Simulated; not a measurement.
# Rh6Nb, a composed functional +U: a self-consistent calculation at fixed positions

Program: an electronic-structure code (development build), plane waves with its own PAW datasets. The cell is a crystal's, with a point defect. It was generated, and needn't be a real material.

## Input

Lengths are in Å, energies in eV and positions fractional. Keys for the starting density, mixing and convergence are left out.

```yaml
crystal:
  lattice:
    - [3.923811, 0.070216, -3.921851]
    - [0.059587, 4.037202, -0.01063]
    - [3.928938, 0.048957, 3.926978]
  atoms:
    - { symbol: Rh, position: [0.262375, 0.51486, 0.740745] }
    - { symbol: Rh, position: [0.736415, 0.423419, 0.278666] }
    - { symbol: Rh, position: [0.983812, 0.03638, 0.449577] }
    - { symbol: Rh, position: [0.451044, 0.05139, 0.041515] }
    - { symbol: Rh, position: [0.273331, 0.488096, 0.273716] }
    - { symbol: Rh, position: [0.759679, 0.423662, 0.769751] }
    - { symbol: Nb, position: [0.555591, 0.935622, 0.506283] }
kpoints:
  mp_grid: { grid: [3, 5, 3], shift: [0.5, 0.0, 0.5] }
magnetization:
  spin_polarized: false
scf:
  occupations: { method: fermi_dirac }
  lower_state_search: "off"
hamiltonian:
  pseudopotentials: { kind: paw }
  xc: { exchange: rpbe, correlation: lda }
  hubbard:
    projectors: all-electron-ortho-atomic
    sites: [{ species: Rh, l: d, u_eff: 2.43 }]
basis:
  ecutwfc: 420
```

## Result

- Free energy: -43357.7123 eV per cell, -6193.9589 eV per atom (its zero depends on the PAW datasets)
- Energy extrapolated to zero smearing: -43357.5946 eV per cell
- Valence electrons: 115
- k-points at the start of the run: 23
- Spin: not polarised

Electrons near each atom are the smooth valence density's integral over a sphere (radii in Å: Rh 1.40, Nb 1.40). The spheres may overlap, only waves up to 11 Å⁻¹ are summed, and the values aren't ionic charges.

| Atom | Electrons |
|---|---|
| Rh 1 | 16.20 |
| Rh 2 | 16.64 |
| Rh 3 | 16.51 |
| Rh 4 | 16.34 |
| Rh 5 | 16.43 |
| Rh 6 | 16.22 |
| Nb 7 | 11.45 |

Eigenvalues of the Hubbard occupation matrices (for one spin):

- Rh 1 4d: 0.73 0.80 0.84 0.89 0.93
- Rh 2 4d: 0.74 0.80 0.84 0.87 0.89
- Rh 3 4d: 0.73 0.80 0.85 0.87 0.93
- Rh 4 4d: 0.75 0.78 0.82 0.88 0.94
- Rh 5 4d: 0.73 0.77 0.83 0.90 0.92
- Rh 6 4d: 0.76 0.79 0.86 0.88 0.90

Long-wave Fourier components of the smooth valence density, as its integral over the cell times exp(-iG·r), in electrons:

| h k l | d, Å | Re | Im |
|---|---|---|---|
| 0 0 1 | 5.554 | -14.1 | -7.66 |
| 1 0 0 | 5.546 | -12.8 | 0.76 |
| 0 1 0 | 4.036 | -16.0 | -15.4 |
| 1 0 1 | 3.925 | -15.9 | -4.45 |
| 1 0 -1 | 3.924 | -14.6 | -7.66 |
| 1 1 0 | 3.303 | 6.36 | 1.03 |
| 0 1 1 | 3.292 | -7.62 | -9.89 |
| 0 1 -1 | 3.238 | -0.04 | 2.72 |
| 1 -1 0 | 3.225 | -11.5 | 4.23 |
| 1 1 1 | 2.857 | -13.5 | -0.92 |
| 1 1 -1 | 2.821 | -14.4 | 0.97 |
| 1 -1 -1 | 2.806 | -11.2 | -10.0 |
| 0 0 2 | 2.777 | -15.8 | 8.21 |
| 2 0 0 | 2.773 | -16.6 | 7.84 |

This state isn't known to be the ground state.
